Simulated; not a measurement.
# Cu2W2O8, PBE: a self-consistent calculation at fixed positions

Program: an electronic-structure code (development build), plane waves with its own PAW datasets. The cell matches entry 2101692 of the Crystallography Open Database, at 1.034 times its volume per atom.

## Input

Lengths are in Å, energies in eV and positions fractional. Keys for the starting density, mixing and convergence are left out.

```yaml
crystal:
  lattice:
    - [4.76160167, 0.0, 0.0]
    - [-0.74117531, 5.86312768, 0.0]
    - [-0.21613358, 0.11575588, 4.93284434]
  atoms:
    - { symbol: Cu, position: [0.5065, 0.6608, 0.2555], spin: 1.0 }
    - { symbol: Cu, position: [0.4935, 0.3392, 0.7445], spin: 1.0 }
    - { symbol: W, position: [0.9775, 0.1729, 0.2447], spin: 1.0 }
    - { symbol: W, position: [0.0225, 0.8271, 0.7553], spin: 1.0 }
    - { symbol: O, position: [0.2635, 0.3802, 0.4015] }
    - { symbol: O, position: [0.7365, 0.6198, 0.5985] }
    - { symbol: O, position: [0.2175, 0.909, 0.4465] }
    - { symbol: O, position: [0.7825, 0.091, 0.5535] }
    - { symbol: O, position: [0.7527, 0.3567, 0.0745] }
    - { symbol: O, position: [0.2473, 0.6433, 0.9255] }
    - { symbol: O, position: [0.7845, 0.8778, 0.0729] }
    - { symbol: O, position: [0.2155, 0.1222, 0.9271] }
kpoints:
  mp_grid: { grid: [4, 3, 4], shift: [0.0, 0.5, 0.5] }
magnetization:
  spin_polarized: true
scf:
  occupations: { method: fermi_dirac, width: 0.0352 }
hamiltonian:
  pseudopotentials: { kind: paw }
  xc: pbe
basis:
  ecutwfc: 420
```

## Result

- Free energy: -38558.6540 eV per cell, -3213.2212 eV per atom (its zero depends on the PAW datasets)
- Energy extrapolated to zero smearing: -38558.6539 eV per cell
- Valence electrons: 114
- k-points at the start of the run: 24 (the crystal's symmetry wasn't imposed)
- Spin: collinear
- Total spin moment of the cell: about 0.0 μB

Electrons near each atom are the smooth valence density's integral over a sphere (radii in Å: Cu 1.40, W 1.40, O 0.95). The spheres may overlap, only waves up to 11 Å⁻¹ are summed, and the values aren't ionic charges. The spin moments are the program's own, from other spheres that don't overlap.

| Atom | Electrons | Spin moment, μB |
|---|---|---|
| Cu 1 | 18.70 | 0.58 |
| Cu 2 | 18.70 | -0.58 |
| W 3 | 13.44 | 0.00 |
| W 4 | 13.44 | 0.00 |
| O 5 | 5.74 | -0.01 |
| O 6 | 5.74 | 0.01 |
| O 7 | 5.73 | 0.00 |
| O 8 | 5.73 | 0.00 |
| O 9 | 5.74 | -0.05 |
| O 10 | 5.74 | 0.05 |
| O 11 | 5.75 | 0.05 |
| O 12 | 5.75 | -0.05 |

Long-wave Fourier components of the smooth valence density, as its integral over the cell times exp(-iG·r), in electrons:

| h k l | d, Å | Re | Im |
|---|---|---|---|
| 0 1 0 | 5.862 | -5.59 | 0.00 |
| 0 0 1 | 4.933 | -0.16 | 0.00 |
| 1 0 0 | 4.720 | -9.41 | 0.00 |
| 1 -1 0 | 3.922 | 28.2 | 0.00 |
| 0 1 1 | 3.819 | 8.12 | 0.00 |
| 0 1 -1 | 3.731 | -8.71 | 0.00 |
| 1 0 -1 | 3.482 | -1.02 | 0.00 |
| 1 1 0 | 3.471 | 27.9 | 0.00 |
| 1 0 1 | 3.343 | 5.69 | 0.00 |
| 1 -1 -1 | 3.147 | -41.1 | 0.00 |
| 1 -1 1 | 2.999 | 35.1 | 0.00 |
| 0 2 0 | 2.931 | -17.8 | 0.00 |
| 1 1 -1 | 2.860 | 33.0 | 0.00 |
| 1 1 1 | 2.818 | -32.1 | 0.00 |

This state isn't known to be the ground state.
